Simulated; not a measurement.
# OH2, PBE: a self-consistent calculation at fixed positions

Program: an electronic-structure code (development build), plane waves with its own PAW datasets. The system is an isolated atom, molecule or cluster in a periodic box.

## Input

Lengths are in Å, energies in eV and positions fractional. Keys for the starting density, mixing and convergence are left out.

```yaml
crystal:
  lattice:
    - [9.299884, 0.0, 0.0]
    - [0.0, 9.126577, 0.0]
    - [0.0, 0.0, 9.016222]
  atoms:
    - { symbol: O, position: [0.539162403, 0.450377604, 0.477378732], spin: 1.0 }
    - { symbol: H, position: [0.552987603, 0.549622396, 0.475990448], spin: 0.0 }
    - { symbol: H, position: [0.447012397, 0.456746503, 0.524009552], spin: 0.0 }
kpoints:
  mp_grid: { grid: [1, 1, 1], shift: [0.0, 0.0, 0.0] }
magnetization:
  spin_polarized: true
scf:
  occupations: { method: gaussian, width: 0.0173 }
hamiltonian:
  pseudopotentials: { kind: paw }
  xc: pbe
basis:
  ecutwfc: 420
total_charge: 1
```

## Result

- Free energy: -588.4099 eV per cell, -196.1366 eV per atom (its zero depends on the PAW datasets)
- Energy extrapolated to zero smearing: -588.4099 eV per cell
- Valence electrons: 7
- k-points at the start of the run: 1
- Spin: collinear
- Total spin moment of the cell: about 1.0 μB

Electrons near each atom are the smooth valence density's integral over a sphere (radii in Å: O 0.95, H 0.66). The spheres may overlap, only waves up to 11 Å⁻¹ are summed, and the values aren't ionic charges. The spin moments are the program's own, from other spheres that don't overlap.

| Atom | Electrons | Spin moment, μB |
|---|---|---|
| O 1 | 5.65 | 0.30 |
| H 2 | 1.16 | 0.00 |
| H 3 | 1.04 | -0.01 |

Long-wave Fourier components of the smooth valence density, as its integral over the cell times exp(-iG·r), in electrons:

| h k l | d, Å | Re | Im |
|---|---|---|---|
| 1 0 0 | 9.300 | -6.54 | 1.39 |
| 0 1 0 | 9.127 | -6.44 | -1.73 |
| 0 0 1 | 9.016 | -6.70 | -0.81 |
| 1 1 0 | 6.514 | 6.35 | 0.34 |
| 1 -1 0 | 6.514 | 5.70 | -2.89 |
| 1 0 1 | 6.473 | 6.51 | -0.57 |
| 1 0 -1 | 6.473 | 6.02 | -2.08 |
| 0 1 1 | 6.414 | 5.96 | 2.39 |
| 0 1 -1 | 6.414 | 6.37 | 0.91 |
| 1 1 1 | 5.280 | -6.12 | -1.08 |
| 1 1 -1 | 5.280 | -6.04 | 0.42 |
| 1 -1 1 | 5.280 | -5.88 | 2.14 |
| 1 -1 -1 | 5.280 | -5.04 | 3.39 |
| 2 0 0 | 4.650 | 5.33 | -2.43 |

This state isn't known to be the ground state.
